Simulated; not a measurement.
# Ti4Ho4, PBE +U: a self-consistent calculation at fixed positions

Program: an electronic-structure code (development build), plane waves with its own PAW datasets. The cell is a known structure type with other elements put in, at an estimated volume. It was generated, and needn't be a real material.

## Input

Lengths are in Å, energies in eV and positions fractional. Keys for the starting density, mixing and convergence are left out.

```yaml
crystal:
  lattice:
    - [7.24962254, 0.0, 0.0]
    - [0.0, 4.28151755, 0.0]
    - [0.0, 0.0, 5.61561289]
  atoms:
    - { symbol: Ti, position: [0.027, 0.25, 0.615], spin: 1.0 }
    - { symbol: Ti, position: [0.473, 0.75, 0.115], spin: 1.0 }
    - { symbol: Ti, position: [0.527, 0.25, 0.885], spin: 1.0 }
    - { symbol: Ti, position: [0.973, 0.75, 0.385], spin: 1.0 }
    - { symbol: Ho, position: [0.181, 0.25, 0.128], spin: 4.0 }
    - { symbol: Ho, position: [0.319, 0.75, 0.628], spin: 4.0 }
    - { symbol: Ho, position: [0.681, 0.25, 0.372], spin: 4.0 }
    - { symbol: Ho, position: [0.819, 0.75, 0.872], spin: 4.0 }
kpoints:
  mp_grid: { grid: [3, 4, 3], shift: [0.5, 0.5, 0.5] }
magnetization:
  spin_polarized: true
scf:
  occupations: { method: fermi_dirac, width: 0.0871 }
  lower_state_search: full
hamiltonian:
  pseudopotentials: { kind: paw }
  xc: pbe
  hubbard:
    projectors: atomic
    sites:
      - { species: Ho, l: f, u: 6.77, j: 0.51 }
      - { species: Ti, l: d, u: 6.82, j: 0.83 }
basis:
  ecutwfc: 420
```

## Result

- Free energy: -55251.5121 eV per cell, -6906.4390 eV per atom (its zero depends on the PAW datasets)
- Energy extrapolated to zero smearing: -55251.4196 eV per cell
- Valence electrons: 132
- k-points at the start of the run: 18 (the crystal's symmetry wasn't imposed)
- Spin: collinear
- Total spin moment of the cell: about 13.4 μB

Electrons near each atom are the smooth valence density's integral over a sphere (radii in Å: Ti 1.40, Ho 1.40). The spheres may overlap, only waves up to 11 Å⁻¹ are summed, and the values aren't ionic charges. The spin moments are the program's own, from other spheres that don't overlap.

| Atom | Electrons | Spin moment, μB |
|---|---|---|
| Ti 1 | 11.24 | 0.02 |
| Ti 2 | 11.19 | -1.66 |
| Ti 3 | 11.24 | 0.02 |
| Ti 4 | 11.19 | -1.66 |
| Ho 5 | 18.95 | 4.09 |
| Ho 6 | 18.96 | 4.22 |
| Ho 7 | 18.95 | 4.09 |
| Ho 8 | 18.96 | 4.22 |

Long-wave Fourier components of the smooth valence density, as its integral over the cell times exp(-iG·r), in electrons:

| h k l | d, Å | Re | Im |
|---|---|---|---|
| 0 0 1 | 5.616 | 0.00 | 0.04 |
| 1 0 1 | 4.439 | -8.41 | 0.03 |
| 1 0 -1 | 4.439 | -8.41 | 0.03 |
| 0 1 0 | 4.282 | 0.00 | -0.02 |
| 2 0 0 | 3.625 | -7.21 | -0.04 |
| 0 1 1 | 3.405 | -20.5 | 0.00 |
| 0 1 -1 | 3.405 | 20.5 | 0.00 |
| 1 1 1 | 3.082 | -30.5 | 0.02 |
| 1 1 -1 | 3.082 | -30.5 | 0.02 |
| 1 -1 1 | 3.082 | 30.5 | -0.02 |
| 1 -1 -1 | 3.082 | 30.5 | -0.02 |
| 2 0 1 | 3.046 | -23.1 | 0.05 |
| 2 0 -1 | 3.046 | 23.1 | -0.05 |
| 0 0 2 | 2.808 | 1.53 | 0.00 |

A later search on this cell and these settings reached a state 42 meV per atom lower, so the state above isn't the ground state. An open f shell has many self-consistent states, and a run often ends in a higher one.
